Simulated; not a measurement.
# NaCu2, PBEsol: a self-consistent calculation at fixed positions

Program: an electronic-structure code (development build), plane waves with its own PAW datasets. The cell is a known structure type with other elements put in, then strained and with its atoms displaced. It was generated, and needn't be a real material.

## Input

Lengths are in Å, energies in eV and positions fractional. Keys for the starting density, mixing and convergence are left out.

```yaml
crystal:
  lattice:
    - [-2.03245, 2.080611, 2.535781]
    - [2.094652, -2.109499, 2.607816]
    - [2.010723, 2.087773, -2.558626]
  atoms:
    - { symbol: Na, position: [0.00732, 0.015169, 0.996458] }
    - { symbol: Cu, position: [0.743304, 0.258405, 0.520706] }
    - { symbol: Cu, position: [0.226302, 0.749612, 0.475855] }
kpoints:
  mp_grid: { grid: [6, 6, 6], shift: [0.5, 0.0, 0.0] }
magnetization:
  spin_polarized: false
scf:
  occupations: { method: fermi_dirac, width: 0.0473 }
  lower_state_search: "off"
hamiltonian:
  pseudopotentials: { kind: paw }
  xc: pbesol
basis:
  ecutwfc: 420
```

## Result

- Free energy: -14650.1412 eV per cell, -4883.3804 eV per atom (its zero depends on the PAW datasets)
- Energy extrapolated to zero smearing: -14650.1383 eV per cell
- Valence electrons: 47
- k-points at the start of the run: 108
- Spin: not polarised

Electrons near each atom are the smooth valence density's integral over a sphere (radii in Å: Na 1.40, Cu 1.40). The spheres may overlap, only waves up to 11 Å⁻¹ are summed, and the values aren't ionic charges.

| Atom | Electrons |
|---|---|
| Na 1 | 9.04 |
| Cu 2 | 18.45 |
| Cu 3 | 18.45 |

Long-wave Fourier components of the smooth valence density, as its integral over the cell times exp(-iG·r), in electrons:

| h k l | d, Å | Re | Im |
|---|---|---|---|
| 0 1 -1 | 3.255 | 3.36 | -0.68 |
| 0 1 0 | 3.246 | 5.95 | -0.63 |
| 1 0 0 | 3.221 | 8.39 | -0.16 |
| 1 0 -1 | 3.171 | 9.34 | -0.24 |
| 1 -1 0 | 2.940 | -22.0 | -3.15 |
| 0 0 1 | 2.909 | -21.8 | -0.16 |
| 1 1 -1 | 2.571 | -20.6 | -2.60 |
| 1 -1 1 | 2.084 | 28.4 | 3.43 |
| 1 -1 -1 | 2.052 | 28.3 | 2.68 |
| 0 2 -1 | 1.960 | 27.4 | -2.47 |
| 1 1 0 | 1.936 | 27.2 | 0.83 |
| 1 1 -2 | 1.918 | 26.6 | 0.10 |
| 2 0 -1 | 1.912 | 26.7 | 3.35 |
| 1 -2 1 | 1.766 | 7.50 | 1.23 |

This state isn't known to be the ground state.
